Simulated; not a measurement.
# SC2O2, PBE: a self-consistent calculation at fixed positions

Program: an electronic-structure code (development build), plane waves with its own PAW datasets. The system is an isolated atom, molecule or cluster in a periodic box.

## Input

Lengths are in Å, energies in eV and positions fractional. Keys for the starting density, mixing and convergence are left out.

```yaml
crystal:
  lattice:
    - [12.150068, 0.0, 0.0]
    - [0.0, 12.816208, 0.0]
    - [0.0, 0.0, 15.499083]
  atoms:
    - { symbol: S, position: [0.53733618, 0.424337562, 0.491201454] }
    - { symbol: C, position: [0.484041972, 0.480961357, 0.586871027] }
    - { symbol: O, position: [0.447602303, 0.521519955, 0.649114846] }
    - { symbol: C, position: [0.546110423, 0.514868683, 0.407354772] }
    - { symbol: O, position: [0.552397697, 0.575662438, 0.350885154] }
kpoints:
  mp_grid: { grid: [1, 1, 1], shift: [0.0, 0.0, 0.0] }
magnetization:
  spin_polarized: false
scf:
  occupations: { method: gaussian, width: 0.0164 }
  lower_state_search: "off"
hamiltonian:
  pseudopotentials: { kind: paw }
  xc: pbe
basis:
  ecutwfc: 420
```

## Result

- Free energy: -2532.4071 eV per cell, -506.4814 eV per atom (its zero depends on the PAW datasets)
- Energy extrapolated to zero smearing: -2532.4071 eV per cell
- Valence electrons: 26
- k-points at the start of the run: 1
- Spin: not polarised

Electrons near each atom are the smooth valence density's integral over a sphere (radii in Å: S 1.32, C 1.06, O 0.95). The spheres may overlap, only waves up to 11 Å⁻¹ are summed, and the values aren't ionic charges.

| Atom | Electrons |
|---|---|
| S 1 | 5.70 |
| C 2 | 4.80 |
| O 3 | 5.90 |
| C 4 | 4.86 |
| O 5 | 5.92 |

Long-wave Fourier components of the smooth valence density, as its integral over the cell times exp(-iG·r), in electrons:

| h k l | d, Å | Re | Im |
|---|---|---|---|
| 0 0 1 | 15.499 | -19.3 | -0.44 |
| 0 1 0 | 12.816 | -23.8 | 0.84 |
| 1 0 0 | 12.150 | -24.1 | 2.01 |
| 0 1 1 | 9.877 | 19.4 | 0.45 |
| 0 1 -1 | 9.877 | 15.8 | 0.64 |
| 1 0 1 | 9.562 | 21.9 | -1.49 |
| 1 0 -1 | 9.562 | 14.0 | -2.17 |
| 1 1 0 | 8.818 | 21.9 | -2.38 |
| 1 -1 0 | 8.818 | 22.3 | -0.83 |
| 0 0 2 | 7.750 | 4.68 | 0.69 |
| 1 1 1 | 7.664 | -21.8 | 2.06 |
| 1 1 -1 | 7.664 | -11.1 | -0.05 |
| 1 -1 1 | 7.664 | -18.2 | 1.28 |
| 1 -1 -1 | 7.664 | -14.4 | 2.77 |

This state isn't known to be the ground state.
